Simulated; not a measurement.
# Sc10Sn6, revPBE: a self-consistent calculation at fixed positions

Program: an electronic-structure code (development build), plane waves with its own PAW datasets. The cell is strained, with displaced atoms. It was generated, and needn't be a real material.

## Input

Lengths are in Å, energies in eV and positions fractional. Keys for the starting density, mixing and convergence are left out.

```yaml
crystal:
  lattice:
    - [8.354076, 0.026664, -0.023412]
    - [-4.153946, 7.202197, 0.037299]
    - [-0.016978, 0.021431, 6.065037]
  atoms:
    - { symbol: Sc, position: [0.237016, 0.008102, 0.265541] }
    - { symbol: Sc, position: [0.232769, 0.236133, 0.75461] }
    - { symbol: Sc, position: [0.000512, 0.24611, 0.234787] }
    - { symbol: Sc, position: [0.759214, 0.00519, 0.767674] }
    - { symbol: Sc, position: [0.752269, 0.764299, 0.241186] }
    - { symbol: Sc, position: [0.001022, 0.764584, 0.752067] }
    - { symbol: Sc, position: [0.341733, 0.667728, 0.996819] }
    - { symbol: Sc, position: [0.674475, 0.339621, 0.514663] }
    - { symbol: Sc, position: [0.667147, 0.332979, 0.000948] }
    - { symbol: Sc, position: [0.343287, 0.667071, 0.503131] }
    - { symbol: Sn, position: [0.61076, 0.001692, 0.249112] }
    - { symbol: Sn, position: [0.599287, 0.595471, 0.760335] }
    - { symbol: Sn, position: [0.010255, 0.61392, 0.254511] }
    - { symbol: Sn, position: [0.394762, 0.994236, 0.739478] }
    - { symbol: Sn, position: [0.387268, 0.384979, 0.250338] }
    - { symbol: Sn, position: [0.990851, 0.392662, 0.756786] }
kpoints:
  mp_grid: { grid: [3, 3, 3], shift: [0.0, 0.5, 0.0] }
magnetization:
  spin_polarized: false
scf:
  occupations: { method: fermi_dirac }
  lower_state_search: "off"
hamiltonian:
  pseudopotentials: { kind: paw }
  xc: revpbe
basis:
  ecutwfc: 420
```

## Result

- Free energy: -57581.1945 eV per cell, -3598.8247 eV per atom (its zero depends on the PAW datasets)
- Energy extrapolated to zero smearing: -57581.0002 eV per cell
- Valence electrons: 194
- k-points at the start of the run: 14
- Spin: not polarised

Electrons near each atom are the smooth valence density's integral over a sphere (radii in Å: Sc 1.40, Sn 1.40). The spheres may overlap, only waves up to 11 Å⁻¹ are summed, and the values aren't ionic charges.

| Atom | Electrons |
|---|---|
| Sc 1 | 9.46 |
| Sc 2 | 9.43 |
| Sc 3 | 9.46 |
| Sc 4 | 9.45 |
| Sc 5 | 9.44 |
| Sc 6 | 9.42 |
| Sc 7 | 9.60 |
| Sc 8 | 9.59 |
| Sc 9 | 9.60 |
| Sc 10 | 9.59 |
| Sn 11 | 12.51 |
| Sn 12 | 12.52 |
| Sn 13 | 12.46 |
| Sn 14 | 12.50 |
| Sn 15 | 12.51 |
| Sn 16 | 12.52 |

Long-wave Fourier components of the smooth valence density, as the integral over the cell of the density times exp(-iG·r), in electrons:

| h k l | d, Å | Re | Im |
|---|---|---|---|
| 1 0 0 | 7.250 | -12.2 | 0.24 |
| 0 1 0 | 7.215 | -11.3 | -1.13 |
| 1 -1 0 | 7.210 | -11.6 | 1.41 |
| 0 0 1 | 6.065 | 2.18 | 1.15 |
| 1 -1 -1 | 4.660 | 0.30 | 4.84 |
| 0 1 1 | 4.659 | -0.59 | -1.92 |
| 1 0 -1 | 4.655 | 2.16 | 3.42 |
| 1 0 1 | 4.649 | -0.62 | 2.07 |
| 0 1 -1 | 4.626 | -1.10 | 0.38 |
| 1 -1 1 | 4.622 | 2.99 | 1.76 |
| 1 1 0 | 4.180 | -7.73 | -1.57 |
| 2 -1 0 | 4.177 | -11.2 | -4.13 |
| 1 -2 0 | 4.157 | -8.61 | 0.88 |
| 2 0 0 | 3.625 | -0.65 | -0.56 |

This state isn't known to be the ground state.
